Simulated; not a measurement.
# Sr2Cr2S4, PBE: a self-consistent calculation at fixed positions

Program: an electronic-structure code (development build), plane waves with its own PAW datasets. The cell is a known structure type with other elements put in, then strained and with its atoms displaced. It was generated, and needn't be a real material.

## Input

Lengths are in Å, energies in eV and positions fractional. Keys for the starting density, mixing and convergence are left out.

```yaml
crystal:
  lattice:
    - [4.222613, -0.024438, 0.024119]
    - [-0.0275, 4.739793, 0.130423]
    - [0.053455, 0.256878, 9.144923]
  atoms:
    - { symbol: Sr, position: [0.27371, 0.74408, 0.322666] }
    - { symbol: Sr, position: [0.771669, 0.226773, 0.678321] }
    - { symbol: Cr, position: [0.774539, 0.265902, 0.085787] }
    - { symbol: Cr, position: [0.262145, 0.752194, 0.910437] }
    - { symbol: S, position: [0.737479, 0.772759, 0.040947] }
    - { symbol: S, position: [0.268487, 0.260275, 0.950113] }
    - { symbol: S, position: [0.769425, 0.238282, 0.349966] }
    - { symbol: S, position: [0.253919, 0.743829, 0.658301] }
kpoints:
  mp_grid: { grid: [4, 4, 2], shift: [0.5, 0.0, 0.5] }
magnetization:
  spin_polarized: false
scf:
  occupations: { method: fermi_dirac }
  lower_state_search: "off"
hamiltonian:
  pseudopotentials: { kind: paw }
  xc: pbe
basis:
  ecutwfc: 420
```

## Result

- Free energy: -17459.8403 eV per cell, -2182.4800 eV per atom (its zero depends on the PAW datasets)
- Energy extrapolated to zero smearing: -17459.6357 eV per cell
- Valence electrons: 72
- k-points at the start of the run: 16
- Spin: not polarised

Electrons near each atom are the smooth valence density's integral over a sphere (radii in Å: Sr 1.40, Cr 1.40, S 1.32). The spheres may overlap, only waves up to 11 Å⁻¹ are summed, and the values aren't ionic charges.

| Atom | Electrons |
|---|---|
| Sr 1 | 7.97 |
| Sr 2 | 7.98 |
| Cr 3 | 13.33 |
| Cr 4 | 13.45 |
| S 5 | 5.48 |
| S 6 | 5.48 |
| S 7 | 5.33 |
| S 8 | 5.36 |

Long-wave Fourier components of the smooth valence density, as its integral over the cell times exp(-iG·r), in electrons:

| h k l | d, Å | Re | Im |
|---|---|---|---|
| 0 0 1 | 9.134 | 19.1 | 0.76 |
| 0 1 0 | 4.734 | 0.27 | 0.08 |
| 0 0 2 | 4.567 | 6.18 | 0.86 |
| 0 1 1 | 4.302 | -5.80 | 1.17 |
| 1 0 0 | 4.222 | 0.39 | -0.10 |
| 0 1 -1 | 4.111 | 3.95 | -1.04 |
| 1 0 1 | 3.850 | 8.74 | -0.28 |
| 1 0 -1 | 3.815 | -9.01 | 0.28 |
| 0 1 2 | 3.382 | -17.3 | -0.28 |
| 0 1 -2 | 3.199 | 15.9 | -0.78 |
| 1 -1 0 | 3.170 | -29.0 | 4.69 |
| 1 1 0 | 3.132 | 28.7 | -3.21 |
| 1 0 2 | 3.119 | 22.1 | -1.97 |
| 1 0 -2 | 3.082 | -22.2 | 3.49 |

This state isn't known to be the ground state.
